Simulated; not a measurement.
# Se8Yb6Sr, r2SCAN: a self-consistent calculation at fixed positions

Program: an electronic-structure code (development build), plane waves with its own PAW datasets. The cell is a known structure type with other elements put in, at an estimated volume. It was generated, and needn't be a real material.

## Input

Lengths are in Å, energies in eV and positions fractional. Keys for the starting density, mixing and convergence are left out.

```yaml
crystal:
  lattice:
    - [7.241923, 0.0, 0.0]
    - [0.126643, 7.24082, 0.0]
    - [0.126643, 0.124447, 7.239749]
  atoms:
    - { symbol: Se, position: [0.379, 0.1308, 0.7357] }
    - { symbol: Se, position: [0.7357, 0.379, 0.1308] }
    - { symbol: Se, position: [0.1308, 0.7357, 0.379] }
    - { symbol: Se, position: [0.621, 0.8692, 0.2643] }
    - { symbol: Se, position: [0.2643, 0.621, 0.8692] }
    - { symbol: Se, position: [0.8692, 0.2643, 0.621] }
    - { symbol: Se, position: [0.241, 0.241, 0.241] }
    - { symbol: Se, position: [0.759, 0.759, 0.759] }
    - { symbol: Yb, position: [0.229, 0.4192, 0.5631] }
    - { symbol: Yb, position: [0.5631, 0.229, 0.4192] }
    - { symbol: Yb, position: [0.4192, 0.5631, 0.229] }
    - { symbol: Yb, position: [0.771, 0.5808, 0.4369] }
    - { symbol: Yb, position: [0.4369, 0.771, 0.5808] }
    - { symbol: Yb, position: [0.5808, 0.4369, 0.771] }
    - { symbol: Sr, position: [0.0, 0.0, 0.0] }
kpoints:
  mp_grid: { grid: [3, 3, 3], shift: [0.5, 0.5, 0.5] }
magnetization:
  spin_polarized: false
scf:
  occupations: { method: fermi_dirac }
  lower_state_search: standard
hamiltonian:
  pseudopotentials: { kind: paw }
  xc: r2scan
basis:
  ecutwfc: 500
```

## Result

- Free energy: -130235.5264 eV per cell, -8682.3684 eV per atom (its zero depends on the PAW datasets)
- Energy extrapolated to zero smearing: -130235.1383 eV per cell
- Valence electrons: 282
- k-points at the start of the run: 6
- Spin: not polarised

Electrons near each atom are the smooth valence density's integral over a sphere (radii in Å: Se 1.40, Yb 1.40, Sr 1.40). The spheres may overlap, only waves up to 11 Å⁻¹ are summed, and the values aren't ionic charges.

| Atom | Electrons |
|---|---|
| Se 1 | 15.27 |
| Se 2 | 15.27 |
| Se 3 | 15.27 |
| Se 4 | 15.27 |
| Se 5 | 15.27 |
| Se 6 | 15.27 |
| Se 7 | 15.23 |
| Se 8 | 15.23 |
| Yb 9 | 22.37 |
| Yb 10 | 22.37 |
| Yb 11 | 22.37 |
| Yb 12 | 22.37 |
| Yb 13 | 22.37 |
| Yb 14 | 22.37 |
| Sr 15 | 7.90 |

Long-wave Fourier components of the smooth valence density, as its integral over the cell times exp(-iG·r), in electrons:

| h k l | d, Å | Re | Im |
|---|---|---|---|
| 0 1 0 | 7.240 | -67.6 | 0.00 |
| 1 0 0 | 7.240 | -67.6 | 0.00 |
| 0 0 1 | 7.240 | -67.6 | 0.00 |
| 0 1 1 | 5.164 | 18.2 | 0.00 |
| 1 1 0 | 5.164 | 18.2 | 0.00 |
| 1 0 1 | 5.164 | 18.2 | 0.00 |
| 1 -1 0 | 5.076 | 15.9 | 0.00 |
| 0 1 -1 | 5.076 | 15.9 | 0.00 |
| 1 0 -1 | 5.076 | 15.9 | 0.00 |
| 1 1 1 | 4.254 | 31.6 | 0.00 |
| 1 1 -1 | 4.156 | 18.3 | 0.00 |
| 1 -1 -1 | 4.156 | 18.3 | 0.00 |
| 1 -1 1 | 4.156 | 18.3 | 0.00 |
| 0 2 0 | 3.620 | -33.7 | 0.00 |

This state isn't known to be the ground state.
